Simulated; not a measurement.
# LaPd, r2SCAN: a self-consistent calculation at fixed positions

Program: an electronic-structure code (development build), plane waves with its own PAW datasets. The cell is a known structure type with other elements put in, at an estimated volume. It was generated, and needn't be a real material.

## Input

Lengths are in Å, energies in eV and positions fractional. Keys for the starting density, mixing and convergence are left out.

```yaml
crystal:
  lattice:
    - [0.0, 2.87627856, 2.87627856]
    - [2.87627856, 0.0, 2.87627856]
    - [2.87627856, 2.87627856, 0.0]
  atoms:
    - { symbol: La, position: [0.0, 0.0, 0.0] }
    - { symbol: Pd, position: [0.5, 0.5, 0.5] }
kpoints:
  mp_grid: { grid: [5, 5, 5], shift: [0.0, 0.0, 0.0] }
magnetization:
  spin_polarized: false
scf:
  occupations: { method: fermi_dirac, width: 0.0478 }
  lower_state_search: "off"
hamiltonian:
  pseudopotentials: { kind: paw }
  xc: r2scan
basis:
  ecutwfc: 500
```

## Result

- Free energy: -13251.7257 eV per cell, -6625.8628 eV per atom (its zero depends on the PAW datasets)
- Energy extrapolated to zero smearing: -13251.7168 eV per cell
- Valence electrons: 29
- k-points at the start of the run: 10
- Spin: not polarised

Electrons near each atom are the smooth valence density's integral over a sphere (radii in Å: La 1.40, Pd 1.40). The spheres may overlap, only waves up to 11 Å⁻¹ are summed, and the values aren't ionic charges.

| Atom | Electrons |
|---|---|
| La 1 | 8.37 |
| Pd 2 | 17.54 |

Long-wave Fourier components of the smooth valence density, as the integral over the cell of the density times exp(-iG·r), in electrons:

| h k l | d, Å | Re | Im |
|---|---|---|---|
| 0 0 1 | 3.321 | -7.91 | 0.00 |
| 0 1 0 | 3.321 | -7.91 | 0.00 |
| 1 0 0 | 3.321 | -7.91 | 0.00 |
| 1 1 1 | 3.321 | -7.91 | 0.00 |
| 0 1 1 | 2.876 | 15.0 | 0.00 |
| 1 0 1 | 2.876 | 15.0 | 0.00 |
| 1 1 0 | 2.876 | 15.0 | 0.00 |
| 0 1 -1 | 2.034 | 9.05 | 0.00 |
| 1 0 -1 | 2.034 | 9.05 | 0.00 |
| 1 1 2 | 2.034 | 9.05 | 0.00 |
| 1 2 1 | 2.034 | 9.05 | 0.00 |
| 1 -1 0 | 2.034 | 9.05 | 0.00 |
| 2 1 1 | 2.034 | 9.05 | 0.00 |
| 0 1 2 | 1.734 | -5.08 | 0.00 |

This state isn't known to be the ground state.
